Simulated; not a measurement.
# Pt4Zr4Ge4, PBE: a self-consistent calculation at fixed positions

Program: an electronic-structure code (development build), plane waves with its own PAW datasets. The cell is strained, with displaced atoms. It was generated, and needn't be a real material.

## Input

Lengths are in Å, energies in eV and positions fractional. Keys for the starting density, mixing and convergence are left out.

```yaml
crystal:
  lattice:
    - [6.626737, -0.087006, 0.021436]
    - [-0.051947, 3.942797, 0.009066]
    - [0.024678, 0.017481, 7.842445]
  atoms:
    - { symbol: Pt, position: [0.157971, 0.281754, 0.04034] }
    - { symbol: Pt, position: [0.352532, 0.728406, 0.569477] }
    - { symbol: Pt, position: [0.664435, 0.230587, 0.4391] }
    - { symbol: Pt, position: [0.820978, 0.746273, 0.936095] }
    - { symbol: Zr, position: [0.021617, 0.252932, 0.685473] }
    - { symbol: Zr, position: [0.461007, 0.722181, 0.173843] }
    - { symbol: Zr, position: [0.540564, 0.220759, 0.826818] }
    - { symbol: Zr, position: [0.977367, 0.724293, 0.32065] }
    - { symbol: Ge, position: [0.234924, 0.233869, 0.39645] }
    - { symbol: Ge, position: [0.245754, 0.757082, 0.887172] }
    - { symbol: Ge, position: [0.753964, 0.23313, 0.150977] }
    - { symbol: Ge, position: [0.750067, 0.749738, 0.627343] }
kpoints:
  mp_grid: { grid: [3, 5, 3], shift: [0.0, 0.5, 0.5] }
magnetization:
  spin_polarized: false
scf:
  occupations: { method: fermi_dirac }
  lower_state_search: "off"
hamiltonian:
  pseudopotentials: { kind: paw }
  xc: pbe
basis:
  ecutwfc: 420
```

## Result

- Free energy: -84017.8426 eV per cell, -7001.4869 eV per atom (its zero depends on the PAW datasets)
- Energy extrapolated to zero smearing: -84017.7866 eV per cell
- Valence electrons: 176
- k-points at the start of the run: 23
- Spin: not polarised

Electrons near each atom are the smooth valence density's integral over a sphere (radii in Å: Pt 1.40, Zr 1.40, Ge 1.40). The spheres may overlap, only waves up to 11 Å⁻¹ are summed, and the values aren't ionic charges.

| Atom | Electrons |
|---|---|
| Pt 1 | 17.21 |
| Pt 2 | 17.15 |
| Pt 3 | 17.21 |
| Pt 4 | 17.16 |
| Zr 5 | 10.08 |
| Zr 6 | 10.04 |
| Zr 7 | 10.04 |
| Zr 8 | 10.09 |
| Ge 9 | 13.38 |
| Ge 10 | 13.65 |
| Ge 11 | 13.51 |
| Ge 12 | 13.54 |

Long-wave Fourier components of the smooth valence density, as the integral over the cell of the density times exp(-iG·r), in electrons:

| h k l | d, Å | Re | Im |
|---|---|---|---|
| 0 0 1 | 7.842 | 0.00 | 2.64 |
| 1 0 0 | 6.625 | 0.14 | 2.22 |
| 1 0 1 | 5.077 | 14.4 | -2.77 |
| 1 0 -1 | 5.045 | 11.4 | -0.78 |
| 0 1 0 | 3.942 | -1.69 | 0.27 |
| 0 0 2 | 3.921 | 20.8 | 2.65 |
| 0 1 1 | 3.529 | -23.9 | 3.71 |
| 0 1 -1 | 3.515 | 20.3 | 1.47 |
| 1 -1 0 | 3.427 | -2.91 | 7.83 |
| 1 0 2 | 3.384 | 7.99 | -4.84 |
| 1 0 -2 | 3.365 | -9.75 | -11.0 |
| 1 1 0 | 3.349 | -1.80 | 0.95 |
| 2 0 0 | 3.312 | -37.6 | -2.65 |
| 1 -1 -1 | 3.141 | 4.65 | -3.09 |

This state isn't known to be the ground state.
